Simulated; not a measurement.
# Y4Ta4O16, r2SCAN: a self-consistent calculation at fixed positions

Program: an electronic-structure code (development build), plane waves with its own PAW datasets. The cell is a slab in vacuum. It was generated, and needn't be a real material.

## Input

Lengths are in Å, energies in eV and positions fractional. Keys for the starting density, mixing and convergence are left out.

```yaml
crystal:
  lattice:
    - [7.367128, 0.0, 0.0]
    - [0.076706, -5.280659, 0.0]
    - [0.0, 0.0, 23.10867094]
  atoms:
    - { symbol: "Y", position: [0.646908, 0.241653, 0.38322506] }
    - { symbol: "Y", position: [0.195964, 0.193276, 0.54224555] }
    - { symbol: "Y", position: [0.897246, 0.724539, 0.45693464] }
    - { symbol: "Y", position: [0.451527, 0.678712, 0.61652125] }
    - { symbol: Ta, position: [0.167746, 0.239887, 0.388998] }
    - { symbol: Ta, position: [0.713478, 0.202947, 0.54733246] }
    - { symbol: Ta, position: [0.380991, 0.72387, 0.4513485] }
    - { symbol: Ta, position: [0.932111, 0.676077, 0.61088617] }
    - { symbol: O, position: [0.357888, 0.482545, 0.37537853] }
    - { symbol: O, position: [0.908045, 0.437587, 0.53566341] }
    - { symbol: O, position: [0.146597, 0.981919, 0.45071957] }
    - { symbol: O, position: [0.692898, 0.946898, 0.60977269] }
    - { symbol: O, position: [0.189086, 0.477826, 0.46284543] }
    - { symbol: O, position: [0.741751, 0.446814, 0.62276405] }
    - { symbol: O, position: [0.400613, 0.98035, 0.38826466] }
    - { symbol: O, position: [0.946872, 0.94123, 0.54763265] }
    - { symbol: O, position: [0.696895, 0.049771, 0.47334799] }
    - { symbol: O, position: [0.244574, 0.005133, 0.6321727] }
    - { symbol: O, position: [0.930835, 0.404686, 0.3888112] }
    - { symbol: O, position: [0.472402, 0.361378, 0.54972908] }
    - { symbol: O, position: [0.855096, 0.911009, 0.3678273] }
    - { symbol: O, position: [0.399252, 0.868742, 0.52723037] }
    - { symbol: O, position: [0.626375, 0.550794, 0.45013061] }
    - { symbol: O, position: [0.171569, 0.51584, 0.60842102] }
kpoints:
  mp_grid: { grid: [3, 4, 1], shift: [0.0, 0.0, 0.0] }
magnetization:
  spin_polarized: false
scf:
  occupations: { method: gaussian, width: 0.1371 }
  lower_state_search: "off"
hamiltonian:
  pseudopotentials: { kind: paw }
  xc: r2scan
efield:
  axis: 3
  dipole_correction: true
  amplitude: -0.115
basis:
  ecutwfc: 500
```

## Result

- Free energy: -64344.7039 eV per cell, -2681.0293 eV per atom (its zero depends on the PAW datasets)
- Energy extrapolated to zero smearing: -64344.7039 eV per cell
- Valence electrons: 192
- k-points at the start of the run: 7
- Spin: not polarised

Electrons near each atom are the smooth valence density's integral over a sphere (radii in Å: Y 1.40, Ta 1.40, O 0.95). The spheres may overlap, only waves up to 11 Å⁻¹ are summed, and the values aren't ionic charges.

| Atom | Electrons |
|---|---|
| Y 1 | 8.87 |
| Y 2 | 8.99 |
| Y 3 | 9.00 |
| Y 4 | 8.89 |
| Ta 5 | 11.45 |
| Ta 6 | 11.81 |
| Ta 7 | 11.63 |
| Ta 8 | 11.43 |
| O 9 | 5.77 |
| O 10 | 5.84 |
| O 11 | 5.84 |
| O 12 | 5.77 |
| O 13 | 5.83 |
| O 14 | 5.81 |
| O 15 | 5.78 |
| O 16 | 5.82 |
| O 17 | 5.81 |
| O 18 | 5.56 |
| O 19 | 5.76 |
| O 20 | 5.80 |
| O 21 | 5.57 |
| O 22 | 5.79 |
| O 23 | 5.79 |
| O 24 | 5.76 |

Long-wave Fourier components of the smooth valence density, as the integral over the cell of the density times exp(-iG·r), in electrons:

| h k l | d, Å | Re | Im |
|---|---|---|---|
| 0 0 1 | 23.109 | -162 | -0.43 |
| 0 0 2 | 11.554 | 88.8 | 0.47 |
| 0 0 3 | 7.703 | -9.19 | -0.02 |
| 1 0 0 | 7.366 | 1.88 | -0.70 |
| 1 0 1 | 7.018 | -6.34 | 1.75 |
| 1 0 -1 | 7.018 | 3.25 | -0.83 |
| 1 0 2 | 6.211 | 9.69 | -2.32 |
| 1 0 -2 | 6.211 | -8.26 | 2.59 |
| 0 0 4 | 5.777 | -41.2 | -0.62 |
| 1 0 3 | 5.324 | -11.1 | 2.45 |
| 1 0 -3 | 5.324 | 11.7 | -3.92 |
| 0 1 0 | 5.281 | -3.07 | -1.08 |
| 0 1 1 | 5.148 | -8.66 | -1.91 |
| 0 1 -1 | 5.148 | 12.8 | 3.70 |

This state isn't known to be the ground state.
